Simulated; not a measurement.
# NH3, PBE: a self-consistent calculation at fixed positions

Program: an electronic-structure code (development build), plane waves with its own PAW datasets. The system is an isolated atom, molecule or cluster in a periodic box.

## Input

Lengths are in Å, energies in eV and positions fractional. Keys for the starting density, mixing and convergence are left out.

```yaml
crystal:
  lattice:
    - [10.621591, 0.0, 0.0]
    - [0.0, 10.674474, 0.0]
    - [0.0, 0.0, 11.061192]
  atoms:
    - { symbol: "N", position: [0.476292442, 0.531247305, 0.472545032] }
    - { symbol: H, position: [0.448437179, 0.44621559, 0.445111643] }
    - { symbol: H, position: [0.551562821, 0.55378441, 0.430615104] }
    - { symbol: H, position: [0.483941746, 0.522299427, 0.569384896] }
kpoints:
  mp_grid: { grid: [1, 1, 1], shift: [0.0, 0.0, 0.0] }
magnetization:
  spin_polarized: false
scf:
  occupations: { method: fixed }
  lower_state_search: "off"
hamiltonian:
  pseudopotentials: { kind: paw }
  xc: pbe
basis:
  ecutwfc: 420
```

## Result

- Free energy: -432.4119 eV per cell, -108.1030 eV per atom (its zero depends on the PAW datasets)
- Valence electrons: 8
- k-points at the start of the run: 1
- Spin: not polarised

Electrons near each atom are the smooth valence density's integral over a sphere (radii in Å: N 1.02, H 0.66). The spheres may overlap, only waves up to 11 Å⁻¹ are summed, and the values aren't ionic charges.

| Atom | Electrons |
|---|---|
| N 1 | 5.46 |
| H 2 | 0.99 |
| H 3 | 1.08 |
| H 4 | 0.85 |

Long-wave Fourier components of the smooth valence density, as its integral over the cell times exp(-iG·r), in electrons:

| h k l | d, Å | Re | Im |
|---|---|---|---|
| 0 0 1 | 11.061 | -7.48 | -1.19 |
| 0 1 0 | 10.675 | -7.50 | 1.18 |
| 1 0 0 | 10.622 | -7.54 | -0.91 |
| 0 1 1 | 7.681 | 7.18 | 0.00 |
| 0 1 -1 | 7.681 | 6.85 | -2.21 |
| 1 0 1 | 7.661 | 6.94 | 1.97 |
| 1 0 -1 | 7.661 | 7.16 | -0.25 |
| 1 1 0 | 7.529 | 7.15 | -0.27 |
| 1 -1 0 | 7.529 | 7.01 | 1.96 |
| 1 1 1 | 6.224 | -6.75 | -0.77 |
| 1 1 -1 | 6.224 | -6.64 | 1.25 |
| 1 -1 1 | 6.224 | -6.30 | -2.89 |
| 1 -1 -1 | 6.224 | -6.82 | -0.80 |
| 0 0 2 | 5.531 | 6.10 | 2.10 |

This state isn't known to be the ground state.
